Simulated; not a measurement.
# Hf3Ge6, PBE: a self-consistent calculation at fixed positions

Program: an electronic-structure code (development build), plane waves with its own PAW datasets. The cell is a known structure type with other elements put in, at an estimated volume. It was generated, and needn't be a real material.

## Input

Lengths are in Å, energies in eV and positions fractional. Keys for the starting density, mixing and convergence are left out.

```yaml
crystal:
  lattice:
    - [2.578432, 4.465973, 0.0]
    - [-2.578432, 4.465973, 0.0]
    - [0.0, 0.0, 7.041621]
  atoms:
    - { symbol: Hf, position: [0.5, 0.5, 0.5] }
    - { symbol: Hf, position: [0.5, 0.0, 0.83333] }
    - { symbol: Hf, position: [0.0, 0.5, 0.16667] }
    - { symbol: Ge, position: [0.16667, 0.16667, 0.5] }
    - { symbol: Ge, position: [0.83333, 0.33334, 0.83333] }
    - { symbol: Ge, position: [0.66666, 0.16667, 0.16667] }
    - { symbol: Ge, position: [0.83333, 0.83333, 0.5] }
    - { symbol: Ge, position: [0.16667, 0.66666, 0.83333] }
    - { symbol: Ge, position: [0.33334, 0.83333, 0.16667] }
kpoints:
  mp_grid: { grid: [4, 4, 3], shift: [0.0, 0.0, 0.5] }
magnetization:
  spin_polarized: false
scf:
  occupations: { method: fermi_dirac, width: 0.0244 }
  lower_state_search: "off"
hamiltonian:
  pseudopotentials: { kind: paw }
  xc: pbe
basis:
  ecutwfc: 420
```

## Result

- Free energy: -72937.9662 eV per cell, -8104.2185 eV per atom (its zero depends on the PAW datasets)
- Energy extrapolated to zero smearing: -72937.9645 eV per cell
- Valence electrons: 162
- k-points at the start of the run: 8
- Spin: not polarised

Electrons near each atom are the smooth valence density's integral over a sphere (radii in Å: Hf 1.40, Ge 1.40). The spheres may overlap, only waves up to 11 Å⁻¹ are summed, and the values aren't ionic charges.

| Atom | Electrons |
|---|---|
| Hf 1 | 23.98 |
| Hf 2 | 23.97 |
| Hf 3 | 23.97 |
| Ge 4 | 12.97 |
| Ge 5 | 12.96 |
| Ge 6 | 12.96 |
| Ge 7 | 12.97 |
| Ge 8 | 12.96 |
| Ge 9 | 12.96 |

Long-wave Fourier components of the smooth valence density, as the integral over the cell of the density times exp(-iG·r), in electrons:

| h k l | d, Å | Re | Im |
|---|---|---|---|
| 0 1 0 | 4.466 | -9.67 | 0.00 |
| 1 0 0 | 4.466 | -9.67 | 0.00 |
| 1 1 0 | 4.466 | -9.67 | 0.00 |
| 0 1 1 | 3.771 | 8.94 | 15.5 |
| 0 1 -1 | 3.771 | 8.94 | -15.5 |
| 1 0 1 | 3.771 | 8.94 | -15.5 |
| 1 0 -1 | 3.771 | 8.94 | 15.5 |
| 1 1 1 | 3.771 | -17.9 | 0.00 |
| 1 1 -1 | 3.771 | -17.9 | 0.00 |
| 0 1 2 | 2.765 | -7.15 | 12.4 |
| 0 1 -2 | 2.765 | -7.15 | -12.4 |
| 1 0 2 | 2.765 | -7.15 | -12.4 |
| 1 0 -2 | 2.765 | -7.15 | 12.4 |
| 1 1 2 | 2.765 | 14.3 | 0.00 |

This state isn't known to be the ground state.
